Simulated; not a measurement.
# Pr4Hg4, PBE: a self-consistent calculation at fixed positions

Program: an electronic-structure code (development build), plane waves with its own PAW datasets. The cell is strained, with displaced atoms. It was generated, and needn't be a real material.

## Input

Lengths are in Å, energies in eV and positions fractional. Keys for the starting density, mixing and convergence are left out.

```yaml
crystal:
  lattice:
    - [4.0021, 0.012219, -3.838475]
    - [-0.084089, 7.940354, -0.108527]
    - [3.995697, -0.096308, 3.832071]
  atoms:
    - { symbol: Pr, position: [0.024034, 0.263416, 0.549266] }
    - { symbol: Pr, position: [0.975355, 0.712284, 0.482546] }
    - { symbol: Pr, position: [0.466933, 0.251431, 0.985948] }
    - { symbol: Pr, position: [0.458544, 0.761553, 0.076559] }
    - { symbol: Hg, position: [0.963053, 0.00234, 0.997818] }
    - { symbol: Hg, position: [0.03699, 0.480257, 0.947085] }
    - { symbol: Hg, position: [0.465927, 0.014147, 0.537642] }
    - { symbol: Hg, position: [0.437014, 0.486119, 0.544283] }
kpoints:
  mp_grid: { grid: [3, 3, 3], shift: [0.5, 0.5, 0.0] }
magnetization:
  spin_polarized: false
scf:
  occupations: { method: fermi_dirac }
  lower_state_search: "off"
hamiltonian:
  pseudopotentials: { kind: paw }
  xc: pbe
basis:
  ecutwfc: 420
```

## Result

- Free energy: -82991.5501 eV per cell, -10373.9438 eV per atom (its zero depends on the PAW datasets)
- Energy extrapolated to zero smearing: -82990.5272 eV per cell
- Valence electrons: 132
- k-points at the start of the run: 14
- Spin: not polarised

Electrons near each atom are the smooth valence density's integral over a sphere (radii in Å: Pr 1.40, Hg 1.40). The spheres may overlap, only waves up to 11 Å⁻¹ are summed, and the values aren't ionic charges.

| Atom | Electrons |
|---|---|
| Pr 1 | 10.49 |
| Pr 2 | 10.38 |
| Pr 3 | 10.41 |
| Pr 4 | 10.37 |
| Hg 5 | 18.58 |
| Hg 6 | 18.73 |
| Hg 7 | 18.62 |
| Hg 8 | 18.69 |

Long-wave Fourier components of the smooth valence density, as its integral over the cell times exp(-iG·r), in electrons:

| h k l | d, Å | Re | Im |
|---|---|---|---|
| 0 1 0 | 7.937 | -2.74 | -6.17 |
| 1 0 0 | 5.540 | 1.13 | -14.9 |
| 0 0 1 | 5.529 | -0.45 | 12.9 |
| 0 1 -1 | 4.612 | -5.77 | 5.47 |
| 1 1 0 | 4.555 | -7.48 | 10.3 |
| 1 -1 0 | 4.531 | -0.60 | 9.39 |
| 0 1 1 | 4.465 | 13.6 | -6.39 |
| 1 0 1 | 3.998 | 30.8 | 7.56 |
| 0 2 0 | 3.968 | 29.8 | 2.28 |
| 1 0 -1 | 3.834 | 24.5 | 3.62 |
| 1 -1 1 | 3.601 | -0.07 | 5.28 |
| 1 1 1 | 3.541 | 3.19 | -4.55 |
| 1 1 -1 | 3.491 | 8.82 | 5.86 |
| 1 -1 -1 | 3.415 | 2.04 | 9.41 |

This state isn't known to be the ground state.
